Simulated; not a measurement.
# P2O7Cu2PrSb, PBE: a self-consistent calculation at fixed positions

Program: an electronic-structure code (development build), plane waves with its own PAW datasets. The cell is a stack of two films. It was generated, and needn't be a real material.

## Input

Lengths are in Å, energies in eV and positions fractional. Keys for the starting density, mixing and convergence are left out.

```yaml
crystal:
  lattice:
    - [4.96117, -0.022317, -0.110304]
    - [0.463212, 4.499925, -0.021347]
    - [-0.204053, -0.021414, 8.990225]
  atoms:
    - { symbol: P, position: [0.775764, 0.076356, 0.043759] }
    - { symbol: P, position: [0.218368, 0.061264, 0.419987] }
    - { symbol: O, position: [0.366978, 0.209363, 0.533652] }
    - { symbol: O, position: [0.58103, 0.285737, 0.135845] }
    - { symbol: O, position: [0.036599, 0.906767, 0.504295] }
    - { symbol: O, position: [0.406707, 0.839283, 0.323488] }
    - { symbol: O, position: [0.734685, 0.506618, 0.573379] }
    - { symbol: O, position: [0.892233, 0.818717, 0.152269] }
    - { symbol: O, position: [0.093731, 0.324629, 0.300064] }
    - { symbol: Cu, position: [0.230163, 0.514475, 0.115699] }
    - { symbol: Cu, position: [0.756678, 0.628283, 0.336855] }
    - { symbol: Pr, position: [0.136872, 0.639694, 0.814242] }
    - { symbol: Sb, position: [0.621757, 0.14743, 0.816646] }
kpoints:
  mp_grid: { grid: [4, 4, 2], shift: [0.5, 0.0, 0.0] }
magnetization:
  spin_polarized: false
scf:
  occupations: { method: fermi_dirac }
  lower_state_search: "off"
hamiltonian:
  pseudopotentials: { kind: paw }
  xc: pbe
basis:
  ecutwfc: 420
```

## Result

- Free energy: -32145.0026 eV per cell, -2472.6925 eV per atom (its zero depends on the PAW datasets)
- Energy extrapolated to zero smearing: -32144.6533 eV per cell
- Valence electrons: 118
- k-points at the start of the run: 16
- Spin: not polarised

Electrons near each atom are the smooth valence density's integral over a sphere (radii in Å: P 1.39, O 0.95, Cu 1.40, Pr 1.40, Sb 1.40). The spheres may overlap, only waves up to 11 Å⁻¹ are summed, and the values aren't ionic charges.

| Atom | Electrons |
|---|---|
| P 1 | 7.09 |
| P 2 | 10.08 |
| O 3 | 5.90 |
| O 4 | 5.82 |
| O 5 | 5.90 |
| O 6 | 5.83 |
| O 7 | 5.28 |
| O 8 | 5.80 |
| O 9 | 5.76 |
| Cu 10 | 18.57 |
| Cu 11 | 18.50 |
| Pr 12 | 10.30 |
| Sb 13 | 13.34 |

Long-wave Fourier components of the smooth valence density, as its integral over the cell times exp(-iG·r), in electrons:

| h k l | d, Å | Re | Im |
|---|---|---|---|
| 0 0 1 | 8.983 | 0.59 | -23.7 |
| 1 0 0 | 4.934 | 1.74 | 1.80 |
| 0 1 0 | 4.502 | -19.1 | 5.58 |
| 0 0 2 | 4.492 | -11.5 | 4.29 |
| 1 0 -1 | 4.407 | -0.14 | -2.94 |
| 1 0 1 | 4.246 | -2.60 | -14.5 |
| 0 1 -1 | 4.033 | -19.3 | -22.6 |
| 0 1 1 | 4.017 | 6.64 | 11.0 |
| 1 1 0 | 3.500 | -10.3 | 21.7 |
| 1 0 -2 | 3.397 | 18.4 | -6.18 |
| 1 1 -1 | 3.301 | 21.8 | 20.5 |
| 1 0 2 | 3.251 | -14.1 | -10.5 |
| 1 1 1 | 3.223 | -1.96 | 46.8 |
| 0 1 -2 | 3.188 | 14.6 | -15.8 |

This state isn't known to be the ground state.
